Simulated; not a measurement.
# Cu4Pr2, PBE: a self-consistent calculation at fixed positions

Program: an electronic-structure code (development build), plane waves with its own PAW datasets. The cell is a known structure type with other elements put in, at an estimated volume. It was generated, and needn't be a real material.

## Input

Lengths are in Å, energies in eV and positions fractional. Keys for the starting density, mixing and convergence are left out.

```yaml
crystal:
  lattice:
    - [-2.19953438, 3.51833657, 3.72869117]
    - [4.39906976, 0.0, 0.0]
    - [2.19953438, 3.51833657, -3.72869117]
  atoms:
    - { symbol: Cu, position: [0.214, 0.162, 0.89], spin: 1.0 }
    - { symbol: Cu, position: [0.61, 0.162, 0.286], spin: 1.0 }
    - { symbol: Cu, position: [0.786, 0.838, 0.11], spin: 1.0 }
    - { symbol: Cu, position: [0.39, 0.838, 0.714], spin: 1.0 }
    - { symbol: Pr, position: [0.796, 0.546, 0.704], spin: 2.0 }
    - { symbol: Pr, position: [0.204, 0.454, 0.296], spin: 2.0 }
kpoints:
  mp_grid: { grid: [4, 5, 4], shift: [0.5, 0.5, 0.5] }
magnetization:
  spin_polarized: true
scf:
  occupations: { method: gaussian, width: 0.0102 }
hamiltonian:
  pseudopotentials: { kind: paw }
  xc: pbe
basis:
  ecutwfc: 420
```

## Result

- Free energy: -40370.7819 eV per cell, -6728.4637 eV per atom (its zero depends on the PAW datasets)
- Energy extrapolated to zero smearing: -40370.7815 eV per cell
- Valence electrons: 102
- k-points at the start of the run: 40 (the crystal's symmetry wasn't imposed)
- Spin: collinear
- Total spin moment of the cell: about 5.0 μB

Electrons near each atom are the smooth valence density's integral over a sphere (radii in Å: Cu 1.40, Pr 1.40). The spheres may overlap, only waves up to 11 Å⁻¹ are summed, and the values aren't ionic charges. The spin moments are the program's own, from other spheres that don't overlap.

| Atom | Electrons | Spin moment, μB |
|---|---|---|
| Cu 1 | 18.56 | 0.01 |
| Cu 2 | 18.56 | 0.01 |
| Cu 3 | 18.56 | 0.01 |
| Cu 4 | 18.56 | 0.01 |
| Pr 5 | 10.54 | 2.19 |
| Pr 6 | 10.54 | 2.19 |

Long-wave Fourier components of the smooth valence density, as its integral over the cell times exp(-iG·r), in electrons:

| h k l | d, Å | Re | Im |
|---|---|---|---|
| 0 0 1 | 5.118 | 13.4 | 0.00 |
| 1 0 0 | 5.118 | -13.4 | 0.00 |
| 0 1 0 | 3.789 | 19.3 | 0.00 |
| 1 -1 -1 | 3.789 | 19.3 | 0.00 |
| 1 0 -1 | 3.729 | -16.2 | 0.00 |
| 1 0 1 | 3.518 | 35.7 | 0.00 |
| 0 1 -1 | 2.637 | 20.6 | 0.00 |
| 1 1 0 | 2.637 | -20.6 | 0.00 |
| 1 -1 -2 | 2.637 | 20.6 | 0.00 |
| 2 -1 -1 | 2.637 | -20.6 | 0.00 |
| 1 -1 1 | 2.578 | 31.0 | 0.00 |
| 1 1 1 | 2.578 | 31.0 | 0.00 |
| 0 1 2 | 2.578 | 31.0 | 0.00 |
| 2 -1 0 | 2.578 | 31.0 | 0.00 |

This state isn't known to be the ground state. An open f shell has many self-consistent states, and a run often ends in a higher one.
